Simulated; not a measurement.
# LaBAl2Ru2, PBE: a self-consistent calculation at fixed positions

Program: an electronic-structure code (development build), plane waves with its own PAW datasets. The cell is disordered. It was generated, and needn't be a real material.

## Input

Lengths are in Å, energies in eV and positions fractional. Keys for the starting density, mixing and convergence are left out.

```yaml
crystal:
  lattice:
    - [4.627729, -0.334297, -0.042407]
    - [0.383975, 5.421715, -0.489163]
    - [-1.068504, -0.114315, 4.29173]
  atoms:
    - { symbol: La, position: [0.14727, 0.499557, 0.778439] }
    - { symbol: B, position: [0.280514, 0.023741, 0.626359] }
    - { symbol: Al, position: [0.469927, 0.687142, 0.403018] }
    - { symbol: Al, position: [0.897505, 0.732819, 0.257913] }
    - { symbol: Ru, position: [0.096597, 0.063226, 0.067227] }
    - { symbol: Ru, position: [0.656401, 0.130874, 0.405562] }
kpoints:
  mp_grid: { grid: [4, 4, 4], shift: [0.0, 0.5, 0.0] }
magnetization:
  spin_polarized: false
scf:
  occupations: { method: fermi_dirac }
  lower_state_search: "off"
hamiltonian:
  pseudopotentials: { kind: paw }
  xc: pbe
basis:
  ecutwfc: 420
```

## Result

- Free energy: -19235.0064 eV per cell, -3205.8344 eV per atom (its zero depends on the PAW datasets)
- Energy extrapolated to zero smearing: -19234.9173 eV per cell
- Valence electrons: 52
- k-points at the start of the run: 32
- Spin: not polarised

Electrons near each atom are the smooth valence density's integral over a sphere (radii in Å: La 1.40, B 1.15, Al 1.40, Ru 1.40). The spheres may overlap, only waves up to 11 Å⁻¹ are summed, and the values aren't ionic charges.

| Atom | Electrons |
|---|---|
| La 1 | 8.49 |
| B 2 | 2.61 |
| Al 3 | 2.51 |
| Al 4 | 2.67 |
| Ru 5 | 15.14 |
| Ru 6 | 15.02 |

Long-wave Fourier components of the smooth valence density, as its integral over the cell times exp(-iG·r), in electrons:

| h k l | d, Å | Re | Im |
|---|---|---|---|
| 0 1 0 | 5.408 | 15.4 | -12.0 |
| 1 0 0 | 4.493 | 6.76 | -3.58 |
| 0 0 1 | 4.247 | -0.42 | -6.28 |
| 0 1 -1 | 3.582 | 5.92 | 14.3 |
| 1 0 -1 | 3.563 | 6.58 | -15.2 |
| 1 -1 0 | 3.515 | -2.68 | 1.99 |
| 1 1 0 | 3.399 | 4.58 | 3.77 |
| 0 1 1 | 3.142 | -3.18 | -8.46 |
| 1 1 -1 | 3.099 | 2.87 | -7.67 |
| 1 -1 -1 | 2.865 | 17.4 | -0.87 |
| 1 0 1 | 2.761 | 17.3 | -8.90 |
| 0 2 0 | 2.704 | 9.28 | -15.2 |
| 1 -1 1 | 2.574 | 12.1 | -2.53 |
| 0 2 -1 | 2.433 | 11.6 | 0.37 |

This state isn't known to be the ground state.
